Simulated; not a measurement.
# S4GaInCd, r2SCAN: a self-consistent calculation at fixed positions

Program: an electronic-structure code (development build), plane waves with its own PAW datasets. The cell is strained, with displaced atoms. It was generated, and needn't be a real material.

## Input

Lengths are in Å, energies in eV and positions fractional. Keys for the starting density, mixing and convergence are left out.

```yaml
crystal:
  lattice:
    - [3.93965, -0.043654, -0.03404]
    - [-2.007631, 3.517524, 0.082031]
    - [-0.11064, 0.243997, 12.621678]
  atoms:
    - { symbol: S, position: [0.989208, 0.980199, 0.321815] }
    - { symbol: S, position: [0.361746, 0.694386, 0.112007] }
    - { symbol: Ga, position: [0.313982, 0.656247, 0.308361] }
    - { symbol: In, position: [0.294304, 0.667849, 0.827215] }
    - { symbol: Cd, position: [0.097928, 0.02252, 0.558638] }
    - { symbol: S, position: [0.700863, 0.370338, 0.924921] }
    - { symbol: S, position: [0.234709, 0.612422, 0.612577] }
kpoints:
  mp_grid: { grid: [5, 5, 2], shift: [0.0, 0.5, 0.0] }
magnetization:
  spin_polarized: false
scf:
  occupations: { method: methfessel_paxton, width: 0.1649 }
  lower_state_search: "off"
hamiltonian:
  pseudopotentials: { kind: paw }
  xc: r2scan
basis:
  ecutwfc: 500
```

## Result

- Free energy: -21293.2797 eV per cell, -3041.8971 eV per atom (its zero depends on the PAW datasets)
- Energy extrapolated to zero smearing: -21293.2805 eV per cell
- Valence electrons: 70
- k-points at the start of the run: 26
- Spin: not polarised

Electrons near each atom are the smooth valence density's integral over a sphere (radii in Å: S 1.32, Ga 1.40, In 1.40, Cd 1.40). The spheres may overlap, only waves up to 11 Å⁻¹ are summed, and the values aren't ionic charges.

| Atom | Electrons |
|---|---|
| S 1 | 5.39 |
| S 2 | 5.00 |
| Ga 3 | 12.12 |
| In 4 | 11.39 |
| Cd 5 | 19.07 |
| S 6 | 5.19 |
| S 7 | 5.72 |

Long-wave Fourier components of the smooth valence density, as the integral over the cell of the density times exp(-iG·r), in electrons:

| h k l | d, Å | Re | Im |
|---|---|---|---|
| 0 0 1 | 12.614 | -14.1 | 3.63 |
| 0 0 2 | 6.307 | -0.18 | 2.77 |
| 0 0 3 | 4.205 | -2.98 | 22.5 |
| 0 1 0 | 3.493 | 2.33 | 16.6 |
| 1 -1 0 | 3.463 | -0.47 | 9.47 |
| 1 0 0 | 3.400 | 6.30 | -27.5 |
| 0 1 1 | 3.400 | -11.8 | 2.53 |
| 1 -1 -1 | 3.368 | -20.9 | 3.65 |
| 0 1 -1 | 3.334 | -19.1 | -1.05 |
| 1 -1 1 | 3.311 | -8.69 | 4.38 |
| 1 0 1 | 3.286 | -13.3 | 14.1 |
| 1 0 -1 | 3.280 | -15.3 | 6.26 |
| 0 0 4 | 3.153 | -7.79 | -32.1 |
| 0 1 2 | 3.106 | 6.54 | -23.6 |

This state isn't known to be the ground state.
